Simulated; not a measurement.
# Pb4Mg4Ba2, a composed functional: a self-consistent calculation at fixed positions

Program: an electronic-structure code (development build), plane waves with its own PAW datasets. The cell is a known structure type with other elements put in, at an estimated volume, with no exact symmetry. It was generated, and needn't be a real material.

## Input

Lengths are in Å, energies in eV and positions fractional. Keys for the starting density, mixing and convergence are left out.

```yaml
crystal:
  lattice:
    - [4.93955835, -0.00929626, 0.02501079]
    - [-0.00929626, 4.74564436, -0.04303174]
    - [0.06057689, -0.10422253, 12.11888404]
  atoms:
    - { symbol: Pb, position: [0.988943, 0.521339, 0.868139] }
    - { symbol: Pb, position: [0.493347, 0.987311, 0.130005] }
    - { symbol: Mg, position: [0.990488, 0.009643, 0.00556] }
    - { symbol: Mg, position: [0.506201, 0.494928, 0.000637] }
    - { symbol: Mg, position: [0.994516, 0.498886, 0.622237] }
    - { symbol: Mg, position: [0.512001, 0.006825, 0.371872] }
    - { symbol: Ba, position: [0.984811, 0.492099, 0.252073] }
    - { symbol: Ba, position: [0.493882, 0.992243, 0.744285] }
    - { symbol: Pb, position: [0.012453, 0.992272, 0.49806] }
    - { symbol: Pb, position: [0.489797, 0.499935, 0.500933] }
kpoints:
  mp_grid: { grid: [4, 4, 2], shift: [0.5, 0.0, 0.5] }
magnetization:
  spin_polarized: false
scf:
  occupations: { method: fermi_dirac }
  lower_state_search: "off"
hamiltonian:
  pseudopotentials: { kind: paw }
  xc: { exchange: rpbe, correlation: lyp }
basis:
  ecutwfc: 420
```

## Result

- Free energy: -67245.2647 eV per cell, -6724.5265 eV per atom (its zero depends on the PAW datasets)
- Energy extrapolated to zero smearing: -67245.2300 eV per cell
- Valence electrons: 116
- k-points at the start of the run: 16
- Spin: not polarised

Electrons near each atom are the smooth valence density's integral over a sphere (radii in Å: Pb 1.40, Mg 1.40, Ba 1.40). The spheres may overlap, only waves up to 11 Å⁻¹ are summed, and the values aren't ionic charges.

| Atom | Electrons |
|---|---|
| Pb 1 | 12.25 |
| Pb 2 | 12.28 |
| Mg 3 | 8.95 |
| Mg 4 | 8.96 |
| Mg 5 | 9.05 |
| Mg 6 | 9.03 |
| Ba 7 | 7.39 |
| Ba 8 | 7.38 |
| Pb 9 | 12.23 |
| Pb 10 | 12.23 |

Long-wave Fourier components of the smooth valence density, as its integral over the cell times exp(-iG·r), in electrons:

| h k l | d, Å | Re | Im |
|---|---|---|---|
| 0 0 1 | 12.117 | -3.29 | -0.61 |
| 0 0 2 | 6.059 | 24.9 | -0.89 |
| 1 0 0 | 4.939 | -0.04 | 0.90 |
| 0 1 0 | 4.745 | 0.03 | 1.60 |
| 1 0 1 | 4.590 | 0.00 | 16.8 |
| 1 0 -1 | 4.558 | -0.40 | -13.0 |
| 0 1 -1 | 4.445 | 1.44 | 16.2 |
| 0 1 1 | 4.392 | -1.00 | -15.2 |
| 0 0 3 | 4.039 | -6.64 | -0.72 |
| 1 0 2 | 3.847 | -1.02 | 2.63 |
| 1 0 -2 | 3.810 | 1.68 | -4.29 |
| 0 1 -2 | 3.768 | -0.16 | 3.12 |
| 0 1 2 | 3.704 | -0.64 | -3.78 |
| 1 -1 0 | 3.428 | -8.32 | -1.69 |

This state isn't known to be the ground state.
